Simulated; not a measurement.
# Ca15S16, LDA: a self-consistent calculation at fixed positions

Program: an electronic-structure code (development build), plane waves with its own PAW datasets. The cell is a crystal's, with a point defect. It was generated, and needn't be a real material.

## Input

Lengths are in Å, energies in eV and positions fractional. Keys for the starting density, mixing and convergence are left out.

```yaml
crystal:
  lattice:
    - [-5.72679151, 5.72679151, 5.72679151]
    - [5.72679151, -5.72679151, 5.72679151]
    - [5.72679151, 5.72679151, -5.72679151]
  atoms:
    - { symbol: Ca, position: [0.0, 0.25, 0.75] }
    - { symbol: Ca, position: [0.0, 0.5, 0.5] }
    - { symbol: Ca, position: [0.0, 0.75, 0.25] }
    - { symbol: Ca, position: [0.25, 0.0, 0.75] }
    - { symbol: Ca, position: [0.25, 0.25, 0.5] }
    - { symbol: Ca, position: [0.25, 0.5, 0.25] }
    - { symbol: Ca, position: [0.25, 0.75, 0.0] }
    - { symbol: Ca, position: [0.5, 0.0, 0.5] }
    - { symbol: Ca, position: [0.5, 0.25, 0.25] }
    - { symbol: Ca, position: [0.5, 0.5, 0.0] }
    - { symbol: Ca, position: [0.5, 0.75, 0.75] }
    - { symbol: Ca, position: [0.75, 0.0, 0.25] }
    - { symbol: Ca, position: [0.75, 0.25, 0.0] }
    - { symbol: Ca, position: [0.75, 0.5, 0.75] }
    - { symbol: Ca, position: [0.75, 0.75, 0.5] }
    - { symbol: S, position: [0.5, 0.5, 0.5] }
    - { symbol: S, position: [0.5, 0.75, 0.25] }
    - { symbol: S, position: [0.5, 0.0, 0.0] }
    - { symbol: S, position: [0.5, 0.25, 0.75] }
    - { symbol: S, position: [0.75, 0.5, 0.25] }
    - { symbol: S, position: [0.75, 0.75, 0.0], spin: 0.3333 }
    - { symbol: S, position: [0.75, 0.0, 0.75], spin: 0.3333 }
    - { symbol: S, position: [0.75, 0.25, 0.5] }
    - { symbol: S, position: [0.0, 0.5, 0.0] }
    - { symbol: S, position: [0.0, 0.75, 0.75], spin: 0.3333 }
    - { symbol: S, position: [0.0, 0.0, 0.5] }
    - { symbol: S, position: [0.0, 0.25, 0.25], spin: 0.3333 }
    - { symbol: S, position: [0.25, 0.5, 0.75] }
    - { symbol: S, position: [0.25, 0.75, 0.5] }
    - { symbol: S, position: [0.25, 0.0, 0.25], spin: 0.3333 }
    - { symbol: S, position: [0.25, 0.25, 0.0], spin: 0.3333 }
kpoints:
  mp_grid: { grid: [3, 3, 3], shift: [0.0, 0.0, 0.0] }
magnetization:
  spin_polarized: true
scf:
  occupations: { method: fermi_dirac, width: 0.046 }
hamiltonian:
  pseudopotentials: { kind: paw }
  xc: lda
basis:
  ecutwfc: 420
```

## Result

- Free energy: -40565.6111 eV per cell, -1308.5681 eV per atom (its zero depends on the PAW datasets)
- Energy extrapolated to zero smearing: -40565.5533 eV per cell
- Valence electrons: 246
- k-points at the start of the run: 4
- Spin: collinear, with every site's spin moment under 0.01 μB

Electrons near each atom are the smooth valence density's integral over a sphere (radii in Å: Ca 1.40, S 1.32). The spheres may overlap, only waves up to 11 Å⁻¹ are summed, and the values aren't ionic charges.

| Atom | Electrons |
|---|---|
| Ca 1 | 8.46 |
| Ca 2 | 8.47 |
| Ca 3 | 8.46 |
| Ca 4 | 8.46 |
| Ca 5 | 8.46 |
| Ca 6 | 8.46 |
| Ca 7 | 8.46 |
| Ca 8 | 8.47 |
| Ca 9 | 8.46 |
| Ca 10 | 8.47 |
| Ca 11 | 8.46 |
| Ca 12 | 8.46 |
| Ca 13 | 8.46 |
| Ca 14 | 8.46 |
| Ca 15 | 8.46 |
| S 16 | 5.33 |
| S 17 | 5.33 |
| S 18 | 5.33 |
| S 19 | 5.33 |
| S 20 | 5.33 |
| S 21 | 5.24 |
| S 22 | 5.24 |
| S 23 | 5.33 |
| S 24 | 5.33 |
| S 25 | 5.24 |
| S 26 | 5.33 |
| S 27 | 5.24 |
| S 28 | 5.33 |
| S 29 | 5.33 |
| S 30 | 5.24 |
| S 31 | 5.24 |

Long-wave Fourier components of the smooth valence density, as its integral over the cell times exp(-iG·r), in electrons:

| h k l | d, Å | Re | Im |
|---|---|---|---|
| 0 0 1 | 8.099 | -8.84 | 0.00 |
| 0 1 0 | 8.099 | -8.84 | 0.00 |
| 0 1 -1 | 8.099 | -8.84 | 0.00 |
| 1 0 0 | 8.099 | -8.84 | 0.00 |
| 1 0 -1 | 8.099 | -8.84 | 0.00 |
| 1 -1 0 | 8.099 | -8.84 | 0.00 |
| 1 -1 -1 | 5.727 | -7.99 | 0.00 |
| 1 1 -1 | 5.727 | -7.99 | 0.00 |
| 1 -1 1 | 5.727 | -7.99 | 0.00 |
| 0 1 1 | 4.676 | -7.42 | 0.00 |
| 0 1 -2 | 4.676 | -7.42 | 0.00 |
| 1 0 -2 | 4.676 | -7.42 | 0.00 |
| 1 1 -2 | 4.676 | -7.42 | 0.00 |
| 1 -2 0 | 4.676 | -7.42 | 0.00 |

This state isn't known to be the ground state.
